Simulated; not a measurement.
# TmS2Rb, r2SCAN: a self-consistent calculation at fixed positions

Program: an electronic-structure code (development build), plane waves with its own PAW datasets. The cell is strained, with displaced atoms. It was generated, and needn't be a real material.

## Input

Lengths are in Å, energies in eV and positions fractional. Keys for the starting density, mixing and convergence are left out.

```yaml
crystal:
  lattice:
    - [2.193541, 3.459607, 0.024985]
    - [-1.849006, 3.26069, -0.155694]
    - [-1.621699, 0.87768, 7.657767]
  atoms:
    - { symbol: Tm, position: [0.497694, 0.018536, 0.500545] }
    - { symbol: S, position: [0.211569, 0.583721, 0.67824] }
    - { symbol: S, position: [0.759559, 0.47202, 0.308047] }
    - { symbol: Rb, position: [0.011092, 0.012, 0.994205] }
kpoints:
  mp_grid: { grid: [5, 6, 3], shift: [0.5, 0.5, 0.5] }
magnetization:
  spin_polarized: false
scf:
  occupations: { method: fermi_dirac }
  lower_state_search: standard
hamiltonian:
  pseudopotentials: { kind: paw }
  xc: r2scan
basis:
  ecutwfc: 500
```

## Result

- Free energy: -18018.8388 eV per cell, -4504.7097 eV per atom (its zero depends on the PAW datasets)
- Energy extrapolated to zero smearing: -18018.6860 eV per cell
- Valence electrons: 44
- k-points at the start of the run: 45
- Spin: not polarised

Electrons near each atom are the smooth valence density's integral over a sphere (radii in Å: Tm 1.40, S 1.32, Rb 1.40). The spheres may overlap, only waves up to 11 Å⁻¹ are summed, and the values aren't ionic charges.

| Atom | Electrons |
|---|---|
| Tm 1 | 20.89 |
| S 2 | 5.45 |
| S 3 | 5.41 |
| Rb 4 | 7.49 |

Long-wave Fourier components of the smooth valence density, as its integral over the cell times exp(-iG·r), in electrons:

| h k l | d, Å | Re | Im |
|---|---|---|---|
| 0 0 1 | 7.741 | -17.9 | 0.15 |
| 0 0 2 | 3.871 | 17.9 | -0.19 |
| 1 0 0 | 3.599 | -11.1 | -0.52 |
| 1 0 -1 | 3.392 | 15.2 | -0.52 |
| 1 1 0 | 3.332 | -10.5 | 0.90 |
| 0 1 0 | 3.255 | 15.2 | -1.24 |
| 0 1 1 | 3.220 | -11.2 | 1.71 |
| 1 1 1 | 3.177 | 14.8 | -1.96 |
| 1 0 1 | 3.149 | 25.6 | 0.70 |
| 1 1 -1 | 2.956 | 23.8 | -2.83 |
| 0 1 -1 | 2.821 | -8.05 | 0.57 |
| 1 0 -2 | 2.773 | -8.41 | -0.83 |
| 0 1 2 | 2.754 | 22.5 | -2.20 |
| 1 1 2 | 2.659 | -8.58 | 1.34 |

This state isn't known to be the ground state.
